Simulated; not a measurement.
# Ag2InLaSrGaHSi, PBE: a self-consistent calculation at fixed positions

Program: an electronic-structure code (development build), plane waves with its own PAW datasets. The cell is a stack of two films. It was generated, and needn't be a real material.

## Input

Lengths are in Å, energies in eV and positions fractional. Keys for the starting density, mixing and convergence are left out.

```yaml
crystal:
  lattice:
    - [4.957439, 0.028509, -0.004281]
    - [0.040827, 7.046686, -0.016715]
    - [-0.004433, -0.012085, 5.176432]
  atoms:
    - { symbol: Ag, position: [0.572585, 0.684069, 0.229182] }
    - { symbol: Ag, position: [0.582516, 0.195177, 0.25761] }
    - { symbol: In, position: [0.063563, 0.438319, 0.218676] }
    - { symbol: La, position: [0.091472, 0.942647, 0.254989] }
    - { symbol: Sr, position: [0.659789, 0.973616, 0.710322] }
    - { symbol: Ga, position: [0.17679, 0.647277, 0.712367] }
    - { symbol: H, position: [0.539397, 0.635664, 0.730206] }
    - { symbol: Si, position: [0.06815, 0.30773, 0.719956] }
kpoints:
  mp_grid: { grid: [4, 3, 4], shift: [0.0, 0.0, 0.5] }
magnetization:
  spin_polarized: false
scf:
  occupations: { method: fermi_dirac }
  lower_state_search: "off"
hamiltonian:
  pseudopotentials: { kind: paw }
  xc: pbe
basis:
  ecutwfc: 420
```

## Result

- Free energy: -35007.3516 eV per cell, -4375.9189 eV per atom (its zero depends on the PAW datasets)
- Energy extrapolated to zero smearing: -35007.3029 eV per cell
- Valence electrons: 90
- k-points at the start of the run: 24
- Spin: not polarised

Electrons near each atom are the smooth valence density's integral over a sphere (radii in Å: Ag 1.40, In 1.40, La 1.40, Sr 1.40, Ga 1.40, H 0.66, Si 1.40). The spheres may overlap, only waves up to 11 Å⁻¹ are summed, and the values aren't ionic charges.

| Atom | Electrons |
|---|---|
| Ag 1 | 18.03 |
| Ag 2 | 18.08 |
| In 3 | 11.50 |
| La 4 | 8.27 |
| Sr 5 | 8.14 |
| Ga 6 | 12.05 |
| H 7 | 0.61 |
| Si 8 | 3.09 |

Long-wave Fourier components of the smooth valence density, as its integral over the cell times exp(-iG·r), in electrons:

| h k l | d, Å | Re | Im |
|---|---|---|---|
| 0 1 0 | 7.046 | -4.29 | 6.99 |
| 0 0 1 | 5.176 | -1.91 | -28.9 |
| 1 0 0 | 4.957 | -10.4 | 2.39 |
| 0 1 -1 | 4.181 | 6.93 | -2.54 |
| 0 1 1 | 4.162 | -12.6 | 2.09 |
| 1 1 0 | 4.077 | -2.11 | 10.4 |
| 1 -1 0 | 4.032 | -14.8 | 11.8 |
| 1 0 -1 | 3.583 | -11.8 | -13.8 |
| 1 0 1 | 3.577 | 11.5 | 15.7 |
| 0 2 0 | 3.523 | -9.27 | -17.4 |
| 1 1 -1 | 3.209 | 9.15 | -7.22 |
| 1 1 1 | 3.196 | -13.1 | -2.63 |
| 1 -1 1 | 3.183 | -2.57 | -6.18 |
| 1 -1 -1 | 3.179 | 8.82 | 8.07 |

This state isn't known to be the ground state.
